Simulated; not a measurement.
# I4Cu2Hg, PBE: a self-consistent calculation at fixed positions

Program: an electronic-structure code (development build), plane waves with its own PAW datasets. The cell is disordered. It was generated, and needn't be a real material.

## Input

Lengths are in Å, energies in eV and positions fractional. Keys for the starting density, mixing and convergence are left out.

```yaml
crystal:
  lattice:
    - [6.198457, 0.748954, 0.241338]
    - [1.281374, 6.315996, -1.345133]
    - [-0.614707, 1.140058, 5.898492]
  atoms:
    - { symbol: I, position: [0.703594, 0.164071, 0.476224] }
    - { symbol: I, position: [0.698148, 0.675328, 0.309436] }
    - { symbol: I, position: [0.490372, 0.044825, 0.929734] }
    - { symbol: I, position: [0.359289, 0.629034, 0.710467] }
    - { symbol: Cu, position: [0.892558, 0.535861, 0.812503] }
    - { symbol: Cu, position: [0.268053, 0.488092, 0.203394] }
    - { symbol: Hg, position: [0.019432, 0.967216, 0.054254] }
kpoints:
  mp_grid: { grid: [3, 3, 3], shift: [0.5, 0.5, 0.0] }
magnetization:
  spin_polarized: false
scf:
  occupations: { method: fermi_dirac }
  lower_state_search: "off"
hamiltonian:
  pseudopotentials: { kind: paw }
  xc: pbe
basis:
  ecutwfc: 420
```

## Result

- Free energy: -57111.6037 eV per cell, -8158.8005 eV per atom (its zero depends on the PAW datasets)
- Energy extrapolated to zero smearing: -57111.5195 eV per cell
- Valence electrons: 126
- k-points at the start of the run: 14
- Spin: not polarised

Electrons near each atom are the smooth valence density's integral over a sphere (radii in Å: I 1.40, Cu 1.40, Hg 1.40). The spheres may overlap, only waves up to 11 Å⁻¹ are summed, and the values aren't ionic charges.

| Atom | Electrons |
|---|---|
| I 1 | 14.98 |
| I 2 | 14.97 |
| I 3 | 15.01 |
| I 4 | 15.00 |
| Cu 5 | 17.85 |
| Cu 6 | 17.87 |
| Hg 7 | 18.43 |

Long-wave Fourier components of the smooth valence density, as the integral over the cell of the density times exp(-iG·r), in electrons:

| h k l | d, Å | Re | Im |
|---|---|---|---|
| 0 1 0 | 6.278 | -12.5 | 13.3 |
| 0 0 1 | 6.032 | 18.1 | -1.81 |
| 1 0 0 | 5.957 | -3.65 | 7.04 |
| 1 1 0 | 5.160 | 1.96 | 15.5 |
| 0 1 -1 | 4.410 | 14.6 | 8.49 |
| 1 0 -1 | 4.305 | 17.0 | -16.9 |
| 0 1 1 | 4.291 | 10.5 | 2.18 |
| 1 0 1 | 4.175 | 11.7 | -17.7 |
| 1 1 -1 | 4.019 | -23.6 | 5.01 |
| 1 1 1 | 3.829 | 3.31 | -5.83 |
| 1 -1 0 | 3.792 | -5.54 | 7.41 |
| 1 -1 -1 | 3.215 | -7.06 | 17.2 |
| 1 -1 1 | 3.206 | 20.3 | -41.3 |
| 1 2 0 | 3.200 | 31.1 | -0.95 |

This state isn't known to be the ground state.
